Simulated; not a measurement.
# Tm2O8Cr2, a composed functional: a self-consistent calculation at fixed positions

Program: an electronic-structure code (development build), plane waves with its own PAW datasets. The cell is a slab in vacuum. It was generated, and needn't be a real material.

## Input

Lengths are in Å, energies in eV and positions fractional. Keys for the starting density, mixing and convergence are left out.

```yaml
crystal:
  lattice:
    - [5.975384, 0.0, 0.0]
    - [2.593105, -5.153864, 0.0]
    - [0.0, 0.0, 12.71638]
  atoms:
    - { symbol: Tm, position: [0.255494, 0.015467, 0.290976] }
    - { symbol: Tm, position: [0.250288, 0.50576, 0.098967] }
    - { symbol: O, position: [0.661015, 0.277288, 0.027961] }
    - { symbol: O, position: [0.477143, 0.599931, 0.22005] }
    - { symbol: O, position: [0.485991, 0.085777, 0.169372] }
    - { symbol: O, position: [0.676563, 0.777227, 0.363227] }
    - { symbol: O, position: [0.842101, 0.242818, 0.365775] }
    - { symbol: O, position: [0.83025, 0.731979, 0.02003] }
    - { symbol: O, position: [0.022626, 0.423078, 0.221595] }
    - { symbol: O, position: [0.024898, 0.916355, 0.167786] }
    - { symbol: Cr, position: [0.756012, 0.007286, 0.096797] }
    - { symbol: Cr, position: [0.757016, 0.509042, 0.289215] }
kpoints:
  mp_grid: { grid: [4, 4, 1], shift: [0.5, 0.5, 0.0] }
magnetization:
  spin_polarized: false
scf:
  occupations: { method: fermi_dirac }
  lower_state_search: "off"
hamiltonian:
  pseudopotentials: { kind: paw }
  xc: { exchange: { slater: 0.6, pbe: 0.4 }, correlation: lyp }
basis:
  ecutwfc: 420
```

## Result

- Free energy: -36547.7936 eV per cell, -3045.6495 eV per atom (its zero depends on the PAW datasets)
- Energy extrapolated to zero smearing: -36547.3665 eV per cell
- Valence electrons: 122
- k-points at the start of the run: 8
- Spin: not polarised

Electrons near each atom are the smooth valence density's integral over a sphere (radii in Å: Tm 1.40, O 0.95, Cr 1.40). The spheres may overlap, only waves up to 11 Å⁻¹ are summed, and the values aren't ionic charges.

| Atom | Electrons |
|---|---|
| Tm 1 | 20.94 |
| Tm 2 | 20.94 |
| O 3 | 5.63 |
| O 4 | 5.67 |
| O 5 | 5.68 |
| O 6 | 5.59 |
| O 7 | 5.59 |
| O 8 | 5.54 |
| O 9 | 5.74 |
| O 10 | 5.69 |
| Cr 11 | 16.01 |
| Cr 12 | 16.11 |

Long-wave Fourier components of the smooth valence density, as its integral over the cell times exp(-iG·r), in electrons:

| h k l | d, Å | Re | Im |
|---|---|---|---|
| 0 0 1 | 12.716 | 32.1 | -88.1 |
| 0 0 2 | 6.358 | -25.2 | -21.0 |
| 1 0 0 | 5.338 | 0.50 | 0.87 |
| 0 1 0 | 5.154 | -0.29 | -0.43 |
| 1 1 0 | 4.996 | -2.68 | -0.04 |
| 1 0 1 | 4.922 | -6.59 | -2.21 |
| 1 0 -1 | 4.922 | 5.99 | -1.78 |
| 0 1 1 | 4.777 | -8.31 | -1.66 |
| 0 1 -1 | 4.777 | -6.85 | 3.30 |
| 1 1 1 | 4.650 | -12.1 | 43.2 |
| 1 1 -1 | 4.650 | 17.3 | 37.4 |
| 0 0 3 | 4.239 | 14.0 | -7.84 |
| 1 0 2 | 4.088 | -11.1 | 14.4 |
| 1 0 -2 | 4.088 | 11.6 | 13.3 |

This state isn't known to be the ground state.
